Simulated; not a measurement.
# AgPr, LDA: a self-consistent calculation at fixed positions

Program: an electronic-structure code (development build), plane waves with its own PAW datasets. The cell is a known structure type with other elements put in, then strained and with its atoms displaced. It was generated, and needn't be a real material.

## Input

Lengths are in Å, energies in eV and positions fractional. Keys for the starting density, mixing and convergence are left out.

```yaml
crystal:
  lattice:
    - [3.820355, -0.024687, -0.019898]
    - [-0.024687, 3.746997, -0.037136]
    - [-0.019898, -0.037136, 3.714617]
  atoms:
    - { symbol: Ag, position: [0.046327, 0.063303, 0.941507] }
    - { symbol: Pr, position: [0.536659, 0.509638, 0.49876] }
kpoints:
  mp_grid: { grid: [5, 5, 5], shift: [0.0, 0.5, 0.5] }
magnetization:
  spin_polarized: false
scf:
  occupations: { method: fermi_dirac }
  lower_state_search: "off"
hamiltonian:
  pseudopotentials: { kind: paw }
  xc: lda
basis:
  ecutwfc: 420
```

## Result

- Free energy: -14209.7961 eV per cell, -7104.8981 eV per atom (its zero depends on the PAW datasets)
- Energy extrapolated to zero smearing: -14209.5476 eV per cell
- Valence electrons: 32
- k-points at the start of the run: 63
- Spin: not polarised

Electrons near each atom are the smooth valence density's integral over a sphere (radii in Å: Ag 1.40, Pr 1.40). The spheres may overlap, only waves up to 11 Å⁻¹ are summed, and the values aren't ionic charges.

| Atom | Electrons |
|---|---|
| Ag 1 | 18.11 |
| Pr 2 | 10.40 |

Long-wave Fourier components of the smooth valence density, as its integral over the cell times exp(-iG·r), in electrons:

| h k l | d, Å | Re | Im |
|---|---|---|---|
| 1 0 0 | 3.820 | 6.80 | -2.51 |
| 0 1 0 | 3.746 | 6.10 | -5.20 |
| 0 0 1 | 3.714 | 6.26 | 5.15 |
| 1 -1 0 | 2.692 | 16.1 | 0.43 |
| 1 0 -1 | 2.677 | 13.6 | -8.14 |
| 0 1 -1 | 2.664 | 12.9 | -8.24 |
| 1 1 0 | 2.657 | 13.2 | -8.58 |
| 1 0 1 | 2.649 | 15.8 | -0.15 |
| 0 1 1 | 2.611 | 15.7 | -0.58 |
| 1 -1 1 | 2.187 | 5.04 | 4.76 |
| 1 1 -1 | 2.183 | 1.46 | -7.10 |
| 1 -1 -1 | 2.173 | 5.75 | -1.81 |
| 1 1 1 | 2.139 | 5.62 | -1.99 |
| 2 0 0 | 1.910 | 8.36 | -5.20 |

This state isn't known to be the ground state.
